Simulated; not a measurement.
# Ho2In2Ag3, r2SCAN: a self-consistent calculation at fixed positions

Program: an electronic-structure code (development build), plane waves with its own PAW datasets. The cell is a crystal's, with a point defect. It was generated, and needn't be a real material.

## Input

Lengths are in Å, energies in eV and positions fractional. Keys for the starting density, mixing and convergence are left out.

```yaml
crystal:
  lattice:
    - [-3.433597, 0.104004, 3.439756]
    - [3.410502, 0.01486, 3.416661]
    - [-0.089144, 6.689769, 0.118864]
  atoms:
    - { symbol: Ho, position: [0.993929, 0.017911, 0.99518] }
    - { symbol: Ho, position: [0.48813, 0.49434, 0.501338] }
    - { symbol: In, position: [0.015535, 0.003541, 0.488261] }
    - { symbol: In, position: [0.514849, 0.509018, 0.002863] }
    - { symbol: Ag, position: [0.001045, 0.509877, 0.261642] }
    - { symbol: Ag, position: [0.498093, 0.013202, 0.743682] }
    - { symbol: Ag, position: [0.000317, 0.494591, 0.755795] }
kpoints:
  mp_grid: { grid: [4, 4, 3], shift: [0.0, 0.0, 0.5] }
magnetization:
  spin_polarized: false
scf:
  occupations: { method: fermi_dirac, width: 0.1443 }
  lower_state_search: standard
hamiltonian:
  pseudopotentials: { kind: paw }
  xc: r2scan
basis:
  ecutwfc: 500
```

## Result

- Free energy: -56693.9264 eV per cell, -8099.1323 eV per atom (its zero depends on the PAW datasets)
- Energy extrapolated to zero smearing: -56693.2576 eV per cell
- Valence electrons: 125
- k-points at the start of the run: 26
- Spin: not polarised

Electrons near each atom are the smooth valence density's integral over a sphere (radii in Å: Ho 1.40, In 1.40, Ag 1.40). The spheres may overlap, only waves up to 11 Å⁻¹ are summed, and the values aren't ionic charges.

| Atom | Electrons |
|---|---|
| Ho 1 | 18.94 |
| Ho 2 | 18.96 |
| In 3 | 11.54 |
| In 4 | 11.52 |
| Ag 5 | 18.23 |
| Ag 6 | 18.22 |
| Ag 7 | 18.22 |

Long-wave Fourier components of the smooth valence density, as its integral over the cell times exp(-iG·r), in electrons:

| h k l | d, Å | Re | Im |
|---|---|---|---|
| 0 0 1 | 6.685 | -1.31 | 17.1 |
| 1 0 0 | 4.857 | 16.1 | -1.02 |
| 0 1 0 | 4.827 | -16.1 | -3.08 |
| 1 0 1 | 4.013 | 13.3 | -11.5 |
| 0 1 1 | 3.925 | 15.7 | 14.0 |
| 0 1 -1 | 3.902 | 10.2 | -15.0 |
| 1 0 -1 | 3.851 | 13.0 | 18.3 |
| 1 1 0 | 3.427 | 4.66 | -0.28 |
| 1 -1 0 | 3.421 | 4.75 | 0.26 |
| 0 0 2 | 3.342 | 4.81 | 3.46 |
| 1 1 1 | 3.094 | 1.31 | -16.0 |
| 1 -1 1 | 3.078 | 0.79 | -11.1 |
| 1 -1 -1 | 3.014 | 0.93 | 14.7 |
| 1 1 -1 | 3.007 | 0.69 | 9.97 |

This state isn't known to be the ground state.
